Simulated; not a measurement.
# Sc3SnGe, PBE with spin-orbit coupling: a self-consistent calculation at fixed positions

Program: an electronic-structure code (development build), plane waves with its own PAW datasets. The cell is a crystal's, with a point defect. It was generated, and needn't be a real material.

## Input

Lengths are in Å, energies in eV and positions fractional. Keys for the starting density, mixing and convergence are left out.

```yaml
crystal:
  lattice:
    - [4.739329, 0.063435, -0.010007]
    - [0.063435, 4.694864, -0.021829]
    - [-0.010007, -0.021829, 4.642661]
  atoms:
    - { symbol: Sc, position: [0.999882, 0.50514, 0.532125] }
    - { symbol: Sc, position: [0.48817, 0.986847, 0.503504] }
    - { symbol: Sc, position: [0.487425, 0.510106, 0.003001] }
    - { symbol: Sn, position: [0.9877, 0.999154, 0.005198] }
    - { symbol: Ge, position: [0.494281, 0.510764, 0.509065] }
kpoints:
  mp_grid: { grid: [4, 4, 4], shift: [0.5, 0.5, 0.0] }
magnetization:
  noncollinear: true
  spin_orbit: true
scf:
  occupations: { method: methfessel_paxton, width: 0.1773 }
hamiltonian:
  pseudopotentials: { kind: paw_fr }
  xc: pbe
basis:
  ecutwfc: 420
```

## Result

- Free energy: -16729.6489 eV per cell, -3345.9298 eV per atom (its zero depends on the PAW datasets)
- Energy extrapolated to zero smearing: -16729.6497 eV per cell
- Valence electrons: 61
- k-points at the start of the run: 32
- Spin: spinor wavefunctions, with every site's spin moment under 0.01 μB

Electrons near each atom are the smooth valence density's integral over a sphere (radii in Å: Sc 1.40, Sn 1.40, Ge 1.40). The spheres may overlap, only waves up to 11 Å⁻¹ are summed, and the values aren't ionic charges.

| Atom | Electrons |
|---|---|
| Sc 1 | 9.78 |
| Sc 2 | 9.85 |
| Sc 3 | 9.85 |
| Sn 4 | 12.25 |
| Ge 5 | 14.10 |

Long-wave Fourier components of the smooth valence density, as its integral over the cell times exp(-iG·r), in electrons:

| h k l | d, Å | Re | Im |
|---|---|---|---|
| 1 0 0 | 4.738 | -9.49 | -0.89 |
| 0 1 0 | 4.693 | -9.46 | 2.40 |
| 0 0 1 | 4.643 | -9.27 | 2.06 |
| 1 1 0 | 3.380 | 12.6 | -0.36 |
| 1 0 -1 | 3.323 | 12.5 | 0.56 |
| 0 1 -1 | 3.316 | 12.4 | 0.97 |
| 1 0 1 | 3.309 | 12.6 | 1.49 |
| 1 -1 0 | 3.291 | 12.2 | 2.53 |
| 0 1 1 | 3.285 | 12.1 | -2.99 |
| 1 1 -1 | 2.745 | 15.6 | 2.87 |
| 1 1 1 | 2.720 | 15.5 | 0.61 |
| 1 -1 1 | 2.689 | 15.3 | -0.58 |
| 1 -1 -1 | 2.680 | 15.2 | 1.62 |
| 2 0 0 | 2.369 | 29.6 | 3.16 |

This state isn't known to be the ground state.
